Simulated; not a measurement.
# Li4Zn2Ge2Si8, LDA: a self-consistent calculation at fixed positions

Program: an electronic-structure code (development build), plane waves with its own PAW datasets. The cell is a known structure type with other elements put in, then strained and with its atoms displaced. It was generated, and needn't be a real material.

## Input

Lengths are in Å, energies in eV and positions fractional. Keys for the starting density, mixing and convergence are left out.

```yaml
crystal:
  lattice:
    - [5.766031, 0.192534, 0.041735]
    - [0.201568, 5.978422, 0.035156]
    - [0.044535, 0.041982, 7.138168]
  atoms:
    - { symbol: Li, position: [0.042052, 0.845979, 0.885897] }
    - { symbol: Li, position: [0.547982, 0.157994, 0.38696] }
    - { symbol: Li, position: [0.533591, 0.686586, 0.121712] }
    - { symbol: Li, position: [0.036169, 0.319126, 0.625547] }
    - { symbol: Zn, position: [0.527804, 0.670597, 0.65005] }
    - { symbol: Zn, position: [0.011604, 0.302785, 0.126789] }
    - { symbol: Ge, position: [0.025409, 0.830938, 0.381684] }
    - { symbol: Ge, position: [0.546016, 0.190269, 0.913854] }
    - { symbol: Si, position: [0.639624, 0.335887, 0.629331] }
    - { symbol: Si, position: [0.124925, 0.665587, 0.144085] }
    - { symbol: Si, position: [0.645166, 0.869918, 0.881088] }
    - { symbol: Si, position: [0.14763, 0.14417, 0.401674] }
    - { symbol: Si, position: [0.660257, 0.814595, 0.382832] }
    - { symbol: Si, position: [0.1644, 0.18458, 0.902356] }
    - { symbol: Si, position: [0.147698, 0.679571, 0.629079] }
    - { symbol: Si, position: [0.641704, 0.327183, 0.141804] }
kpoints:
  mp_grid: { grid: [3, 3, 3], shift: [0.0, 0.0, 0.5] }
magnetization:
  spin_polarized: false
scf:
  occupations: { method: fermi_dirac, width: 0.1143 }
  lower_state_search: "off"
hamiltonian:
  pseudopotentials: { kind: paw }
  xc: lda
basis:
  ecutwfc: 420
```

## Result

- Free energy: -20579.2482 eV per cell, -1286.2030 eV per atom (its zero depends on the PAW datasets)
- Energy extrapolated to zero smearing: -20579.0596 eV per cell
- Valence electrons: 96
- k-points at the start of the run: 14
- Spin: not polarised

Electrons near each atom are the smooth valence density's integral over a sphere (radii in Å: Li 1.40, Zn 1.40, Ge 1.40, Si 1.40). The spheres may overlap, only waves up to 11 Å⁻¹ are summed, and the values aren't ionic charges.

| Atom | Electrons |
|---|---|
| Li 1 | 3.61 |
| Li 2 | 3.74 |
| Li 3 | 3.52 |
| Li 4 | 3.61 |
| Zn 5 | 12.16 |
| Zn 6 | 12.22 |
| Ge 7 | 14.25 |
| Ge 8 | 14.17 |
| Si 9 | 3.56 |
| Si 10 | 3.62 |
| Si 11 | 3.81 |
| Si 12 | 3.64 |
| Si 13 | 3.59 |
| Si 14 | 3.80 |
| Si 15 | 3.64 |
| Si 16 | 4.04 |

Long-wave Fourier components of the smooth valence density, as its integral over the cell times exp(-iG·r), in electrons:

| h k l | d, Å | Re | Im |
|---|---|---|---|
| 0 0 1 | 7.137 | 2.40 | -1.34 |
| 0 1 0 | 5.968 | 3.32 | -1.56 |
| 1 0 0 | 5.756 | 0.51 | 2.77 |
| 0 1 1 | 4.604 | -0.49 | -26.4 |
| 0 1 -1 | 4.554 | 1.02 | -20.5 |
| 1 0 1 | 4.509 | -8.16 | -20.6 |
| 1 0 -1 | 4.452 | -2.17 | 25.3 |
| 1 1 0 | 4.289 | 5.26 | 2.38 |
| 1 -1 0 | 4.011 | 0.41 | -2.79 |
| 1 1 1 | 3.705 | -6.81 | 1.88 |
| 1 1 -1 | 3.648 | -9.25 | 1.82 |
| 0 0 2 | 3.569 | 3.97 | 1.88 |
| 1 -1 1 | 3.499 | -13.0 | 2.50 |
| 1 -1 -1 | 3.494 | -8.56 | 1.31 |

This state isn't known to be the ground state.
